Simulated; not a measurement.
# GaHSiNa, PBE: a self-consistent calculation at fixed positions

Program: an electronic-structure code (development build), plane waves with its own PAW datasets. The cell is a known structure type with other elements put in, then strained and with its atoms displaced. It was generated, and needn't be a real material.

## Input

Lengths are in Å, energies in eV and positions fractional. Keys for the starting density, mixing and convergence are left out.

```yaml
crystal:
  lattice:
    - [1.956146, 3.349395, -0.082842]
    - [-2.04174, 3.398813, -0.002303]
    - [-0.093123, -0.05684, 4.562199]
  atoms:
    - { symbol: Ga, position: [0.637336, 0.684095, 0.52999] }
    - { symbol: H, position: [0.657718, 0.649869, 0.925033] }
    - { symbol: Si, position: [0.29948, 0.357366, 0.395193] }
    - { symbol: Na, position: [0.97832, 0.030023, 0.011087] }
kpoints:
  mp_grid: { grid: [5, 5, 4], shift: [0.0, 0.5, 0.5] }
magnetization:
  spin_polarized: false
scf:
  occupations: { method: fermi_dirac }
  lower_state_search: "off"
hamiltonian:
  pseudopotentials: { kind: paw }
  xc: pbe
basis:
  ecutwfc: 420
```

## Result

- Free energy: -5920.3311 eV per cell, -1480.0828 eV per atom (its zero depends on the PAW datasets)
- Energy extrapolated to zero smearing: -5920.3010 eV per cell
- Valence electrons: 27
- k-points at the start of the run: 50
- Spin: not polarised

Electrons near each atom are the smooth valence density's integral over a sphere (radii in Å: Ga 1.40, H 0.66, Si 1.40, Na 1.40). The spheres may overlap, only waves up to 11 Å⁻¹ are summed, and the values aren't ionic charges.

| Atom | Electrons |
|---|---|
| Ga 1 | 12.37 |
| H 2 | 0.62 |
| Si 3 | 3.40 |
| Na 4 | 8.39 |

Long-wave Fourier components of the smooth valence density, as its integral over the cell times exp(-iG·r), in electrons:

| h k l | d, Å | Re | Im |
|---|---|---|---|
| 0 0 1 | 4.558 | -4.15 | 0.44 |
| 0 1 0 | 3.477 | 1.52 | 7.05 |
| 1 0 0 | 3.399 | -0.29 | 7.52 |
| 1 1 0 | 3.373 | 1.66 | -8.56 |
| 0 1 1 | 2.795 | 7.61 | -9.02 |
| 1 0 -1 | 2.789 | 13.7 | -2.99 |
| 1 1 -1 | 2.745 | 8.07 | 7.22 |
| 0 1 -1 | 2.735 | 11.9 | -7.01 |
| 1 1 1 | 2.678 | 12.1 | 5.20 |
| 1 0 1 | 2.664 | 9.71 | -5.95 |
| 0 0 2 | 2.279 | 13.3 | -2.76 |
| 1 -1 0 | 1.997 | 12.0 | 3.65 |
| 1 2 0 | 1.981 | 12.3 | -1.38 |
| 2 1 0 | 1.938 | 12.0 | 2.23 |

This state isn't known to be the ground state.
